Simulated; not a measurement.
# Se4Na6Au2, PBE: a self-consistent calculation at fixed positions

Program: an electronic-structure code (development build), plane waves with its own PAW datasets. The cell is a known structure type with other elements put in, then strained and with its atoms displaced. It was generated, and needn't be a real material.

## Input

Lengths are in Å, energies in eV and positions fractional. Keys for the starting density, mixing and convergence are left out.

```yaml
crystal:
  lattice:
    - [3.946938, 2.278211, 5.788793]
    - [-3.877231, 2.276184, 5.741788]
    - [0.033097, -4.539354, 5.759334]
  atoms:
    - { symbol: Se, position: [0.129862, 0.179839, 0.102941] }
    - { symbol: Se, position: [0.385519, 0.353432, 0.363482] }
    - { symbol: Se, position: [0.864913, 0.858257, 0.867678] }
    - { symbol: Se, position: [0.598416, 0.646148, 0.646371] }
    - { symbol: Na, position: [0.960141, 0.555906, 0.263246] }
    - { symbol: Na, position: [0.234699, 0.981531, 0.522951] }
    - { symbol: Na, position: [0.533737, 0.211323, 0.979206] }
    - { symbol: Na, position: [0.036527, 0.467902, 0.729935] }
    - { symbol: Na, position: [0.762549, 0.04451, 0.434433] }
    - { symbol: Na, position: [0.48756, 0.752527, 0.026928] }
    - { symbol: Au, position: [0.006266, 0.017197, 0.002223] }
    - { symbol: Au, position: [0.504682, 0.509538, 0.485381] }
kpoints:
  mp_grid: { grid: [3, 3, 3], shift: [0.0, 0.5, 0.0] }
magnetization:
  spin_polarized: false
scf:
  occupations: { method: fermi_dirac, width: 0.0313 }
  lower_state_search: "off"
hamiltonian:
  pseudopotentials: { kind: paw }
  xc: pbe
basis:
  ecutwfc: 420
```

## Result

- Free energy: -57103.2037 eV per cell, -4758.6003 eV per atom (its zero depends on the PAW datasets)
- Energy extrapolated to zero smearing: -57103.2037 eV per cell
- Valence electrons: 156
- k-points at the start of the run: 14
- Spin: not polarised

Electrons near each atom are the smooth valence density's integral over a sphere (radii in Å: Se 1.40, Na 1.40, Au 1.40). The spheres may overlap, only waves up to 11 Å⁻¹ are summed, and the values aren't ionic charges.

| Atom | Electrons |
|---|---|
| Se 1 | 15.30 |
| Se 2 | 15.23 |
| Se 3 | 15.09 |
| Se 4 | 15.23 |
| Na 5 | 8.25 |
| Na 6 | 8.25 |
| Na 7 | 8.29 |
| Na 8 | 8.28 |
| Na 9 | 8.27 |
| Na 10 | 8.26 |
| Au 11 | 18.03 |
| Au 12 | 18.12 |

Long-wave Fourier components of the smooth valence density, as its integral over the cell times exp(-iG·r), in electrons:

| h k l | d, Å | Re | Im |
|---|---|---|---|
| 1 0 0 | 6.342 | -2.12 | 0.28 |
| 0 0 1 | 6.338 | 2.08 | -1.63 |
| 0 1 0 | 6.295 | 0.00 | -2.58 |
| 1 1 1 | 5.763 | -1.95 | -2.10 |
| 1 0 1 | 5.362 | 22.0 | 2.02 |
| 1 1 0 | 5.357 | 13.0 | -2.33 |
| 0 1 1 | 5.309 | 14.9 | -1.80 |
| 1 0 -1 | 3.930 | 53.9 | -0.60 |
| 0 1 -1 | 3.929 | 61.8 | -4.82 |
| 1 -1 0 | 3.912 | 59.2 | 5.47 |
| 2 1 1 | 3.664 | -8.77 | -3.94 |
| 1 1 2 | 3.647 | -15.1 | -3.87 |
| 1 2 1 | 3.630 | -14.1 | 0.62 |
| 1 1 -1 | 3.345 | -11.3 | -1.25 |

This state isn't known to be the ground state.
